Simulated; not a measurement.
# CoO2H2, r2SCAN: a self-consistent calculation at fixed positions

Program: an electronic-structure code (development build), plane waves with its own PAW datasets. The cell matches entry 1548810 of the Crystallography Open Database, at 1.000 times its volume per atom.

## Input

Lengths are in Å, energies in eV and positions fractional. Keys for the starting density, mixing and convergence are left out.

```yaml
crystal:
  lattice:
    - [3.18613226, 0.0, 0.0]
    - [-1.59306613, 2.75927454, 0.0]
    - [0.0, 0.0, 4.65319316]
  atoms:
    - { symbol: Co, position: [0.0, 0.0, 0.0] }
    - { symbol: O, position: [0.3333, 0.6667, 0.2246] }
    - { symbol: O, position: [0.6667, 0.3333, 0.7754] }
    - { symbol: H, position: [0.3333, 0.6667, 0.429] }
    - { symbol: H, position: [0.6667, 0.3333, 0.571] }
kpoints:
  mp_grid: { grid: [6, 6, 4], shift: [0.0, 0.0, 0.0] }
magnetization:
  spin_polarized: false
scf:
  occupations: { method: fermi_dirac, width: 0.0397 }
  lower_state_search: "off"
hamiltonian:
  pseudopotentials: { kind: paw }
  xc: r2scan
basis:
  ecutwfc: 500
```

## Result

- Free energy: -6299.1012 eV per cell, -1259.8202 eV per atom (its zero depends on the PAW datasets)
- Energy extrapolated to zero smearing: -6299.0836 eV per cell
- Valence electrons: 31
- k-points at the start of the run: 47
- Spin: not polarised

Electrons near each atom are the smooth valence density's integral over a sphere (radii in Å: Co 1.39, O 0.95, H 0.66). The spheres may overlap, only waves up to 11 Å⁻¹ are summed, and the values aren't ionic charges.

| Atom | Electrons |
|---|---|
| Co 1 | 16.49 |
| O 2 | 5.86 |
| O 3 | 5.86 |
| H 4 | 1.10 |
| H 5 | 1.10 |

Long-wave Fourier components of the smooth valence density, as its integral over the cell times exp(-iG·r), in electrons:

| h k l | d, Å | Re | Im |
|---|---|---|---|
| 0 0 1 | 4.653 | 15.1 | 0.00 |
| 1 0 0 | 2.759 | 7.32 | 0.00 |
| 0 1 0 | 2.759 | 7.32 | 0.00 |
| 1 -1 0 | 2.759 | 7.31 | 0.00 |
| 1 0 1 | 2.373 | 4.07 | 0.00 |
| 1 0 -1 | 2.373 | 17.4 | 0.00 |
| 0 1 1 | 2.373 | 17.4 | 0.00 |
| 0 1 -1 | 2.373 | 4.07 | 0.00 |
| 1 -1 1 | 2.373 | 17.4 | 0.00 |
| 1 -1 -1 | 2.373 | 4.07 | 0.00 |
| 0 0 2 | 2.327 | 4.22 | 0.00 |
| 1 0 2 | 1.779 | 9.98 | 0.00 |
| 1 0 -2 | 1.779 | 11.8 | 0.00 |
| 0 1 2 | 1.779 | 11.8 | 0.00 |

This state isn't known to be the ground state.
